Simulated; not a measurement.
# Sn4As4, a composed functional: a self-consistent calculation at fixed positions

Program: an electronic-structure code (development build), plane waves with its own PAW datasets. The cell is strained, with displaced atoms. It was generated, and needn't be a real material.

## Input

Lengths are in Å, energies in eV and positions fractional. Keys for the starting density, mixing and convergence are left out.

```yaml
crystal:
  lattice:
    - [-2.738072, 2.801315, 5.634055]
    - [2.839344, -2.828863, 5.698465]
    - [2.943008, 2.96939, 0.018431]
  atoms:
    - { symbol: Sn, position: [0.94313, 0.048082, 0.051376] }
    - { symbol: Sn, position: [0.962018, 0.543841, 0.486095] }
    - { symbol: Sn, position: [0.453183, 0.997054, 0.422942] }
    - { symbol: Sn, position: [0.492258, 0.486523, 0.009259] }
    - { symbol: As, position: [0.212065, 0.305425, 0.061677] }
    - { symbol: As, position: [0.267045, 0.744165, 0.508334] }
    - { symbol: As, position: [0.812088, 0.260912, 0.490682] }
    - { symbol: As, position: [0.776069, 0.737469, 0.018933] }
kpoints:
  mp_grid: { grid: [3, 3, 4], shift: [0.0, 0.0, 0.0] }
magnetization:
  spin_polarized: false
scf:
  occupations: { method: fermi_dirac }
  lower_state_search: "off"
hamiltonian:
  pseudopotentials: { kind: paw }
  xc: { exchange: r2scan, correlation: pbe }
basis:
  ecutwfc: 500
```

## Result

- Free energy: -43607.4591 eV per cell, -5450.9324 eV per atom (its zero depends on the PAW datasets)
- Energy extrapolated to zero smearing: -43607.4068 eV per cell
- Valence electrons: 116
- k-points at the start of the run: 19
- Spin: not polarised

Electrons near each atom are the smooth valence density's integral over a sphere (radii in Å: Sn 1.40, As 1.40). The spheres may overlap, only waves up to 11 Å⁻¹ are summed, and the values aren't ionic charges.

| Atom | Electrons |
|---|---|
| Sn 1 | 12.28 |
| Sn 2 | 12.39 |
| Sn 3 | 12.16 |
| Sn 4 | 12.13 |
| As 5 | 14.18 |
| As 6 | 14.12 |
| As 7 | 14.37 |
| As 8 | 14.20 |

Long-wave Fourier components of the smooth valence density, as its integral over the cell times exp(-iG·r), in electrons:

| h k l | d, Å | Re | Im |
|---|---|---|---|
| 0 1 0 | 6.544 | -7.20 | -0.30 |
| 1 0 0 | 6.445 | 8.52 | 2.20 |
| 1 1 0 | 5.665 | -0.78 | -5.15 |
| 0 0 1 | 4.180 | -0.33 | -15.5 |
| 1 -1 0 | 3.962 | -2.01 | 7.21 |
| 1 0 1 | 3.528 | -2.55 | 4.02 |
| 0 1 -1 | 3.527 | 1.12 | -0.52 |
| 0 1 1 | 3.519 | -7.80 | -8.76 |
| 1 0 -1 | 3.487 | 0.75 | 4.80 |
| 1 2 0 | 3.431 | -0.38 | -9.42 |
| 2 1 0 | 3.388 | 0.17 | 1.99 |
| 1 1 1 | 3.379 | -8.31 | 18.0 |
| 1 1 -1 | 3.349 | -6.93 | 4.50 |
| 0 2 0 | 3.272 | -8.06 | -1.83 |

This state isn't known to be the ground state.
